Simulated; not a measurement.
# Ga14Rb2, PBE: a self-consistent calculation at fixed positions

Program: an electronic-structure code (development build), plane waves with its own PAW datasets. The cell is a known structure type with other elements put in, at an estimated volume. It was generated, and needn't be a real material.

## Input

Lengths are in Å, energies in eV and positions fractional. Keys for the starting density, mixing and convergence are left out.

```yaml
crystal:
  lattice:
    - [6.669742, 0.0, 0.0]
    - [-3.334871, 5.776168, 0.0]
    - [-3.334871, 1.925389, 9.754418]
  atoms:
    - { symbol: Ga, position: [0.4602, 0.5398, 0.3806] }
    - { symbol: Ga, position: [0.5398, 0.4602, 0.6194] }
    - { symbol: Ga, position: [0.2174, 0.7826, 0.2322] }
    - { symbol: Ga, position: [0.2174, 0.2026, 0.2322] }
    - { symbol: Ga, position: [0.7974, 0.7826, 0.2322] }
    - { symbol: Ga, position: [0.7826, 0.2174, 0.7678] }
    - { symbol: Ga, position: [0.2026, 0.2174, 0.7678] }
    - { symbol: Ga, position: [0.7826, 0.7974, 0.7678] }
    - { symbol: Ga, position: [0.8118, 0.1882, 0.0504] }
    - { symbol: Ga, position: [0.8118, 0.5732, 0.0504] }
    - { symbol: Ga, position: [0.4268, 0.1882, 0.0504] }
    - { symbol: Ga, position: [0.1882, 0.8118, 0.9496] }
    - { symbol: Ga, position: [0.5732, 0.8118, 0.9496] }
    - { symbol: Ga, position: [0.1882, 0.4268, 0.9496] }
    - { symbol: Rb, position: [0.8047, 0.1953, 0.4141] }
    - { symbol: Rb, position: [0.1953, 0.8047, 0.5859] }
kpoints:
  mp_grid: { grid: [3, 3, 2], shift: [0.0, 0.0, 0.5] }
magnetization:
  spin_polarized: false
scf:
  occupations: { method: fermi_dirac }
  lower_state_search: "off"
hamiltonian:
  pseudopotentials: { kind: paw }
  xc: pbe
basis:
  ecutwfc: 420
```

## Result

- Free energy: -59498.5376 eV per cell, -3718.6586 eV per atom (its zero depends on the PAW datasets)
- Energy extrapolated to zero smearing: -59498.4973 eV per cell
- Valence electrons: 200
- k-points at the start of the run: 6
- Spin: not polarised

Electrons near each atom are the smooth valence density's integral over a sphere (radii in Å: Ga 1.40, Rb 1.40). The spheres may overlap, only waves up to 11 Å⁻¹ are summed, and the values aren't ionic charges.

| Atom | Electrons |
|---|---|
| Ga 1 | 11.99 |
| Ga 2 | 11.99 |
| Ga 3 | 11.93 |
| Ga 4 | 11.93 |
| Ga 5 | 11.93 |
| Ga 6 | 11.93 |
| Ga 7 | 11.93 |
| Ga 8 | 11.93 |
| Ga 9 | 12.18 |
| Ga 10 | 12.18 |
| Ga 11 | 12.18 |
| Ga 12 | 12.18 |
| Ga 13 | 12.18 |
| Ga 14 | 12.18 |
| Rb 15 | 7.49 |
| Rb 16 | 7.49 |

Long-wave Fourier components of the smooth valence density, as its integral over the cell times exp(-iG·r), in electrons:

| h k l | d, Å | Re | Im |
|---|---|---|---|
| 0 0 1 | 9.754 | 47.2 | 0.00 |
| 1 0 0 | 5.667 | -4.83 | 0.00 |
| 0 1 0 | 5.667 | -4.83 | 0.00 |
| 1 -1 -1 | 5.667 | -4.83 | 0.00 |
| 0 1 1 | 5.373 | 21.2 | 0.00 |
| 1 0 -1 | 5.373 | 21.2 | 0.00 |
| 1 -1 0 | 5.373 | 21.2 | 0.00 |
| 0 0 2 | 4.877 | -3.91 | 0.00 |
| 0 1 -1 | 4.534 | 0.85 | 0.00 |
| 1 0 1 | 4.534 | 0.85 | 0.00 |
| 1 -1 -2 | 4.534 | 0.87 | 0.00 |
| 1 0 -2 | 4.111 | -24.9 | 0.00 |
| 1 -1 1 | 4.111 | -24.9 | 0.00 |
| 0 1 2 | 4.111 | -24.9 | 0.00 |

This state isn't known to be the ground state.
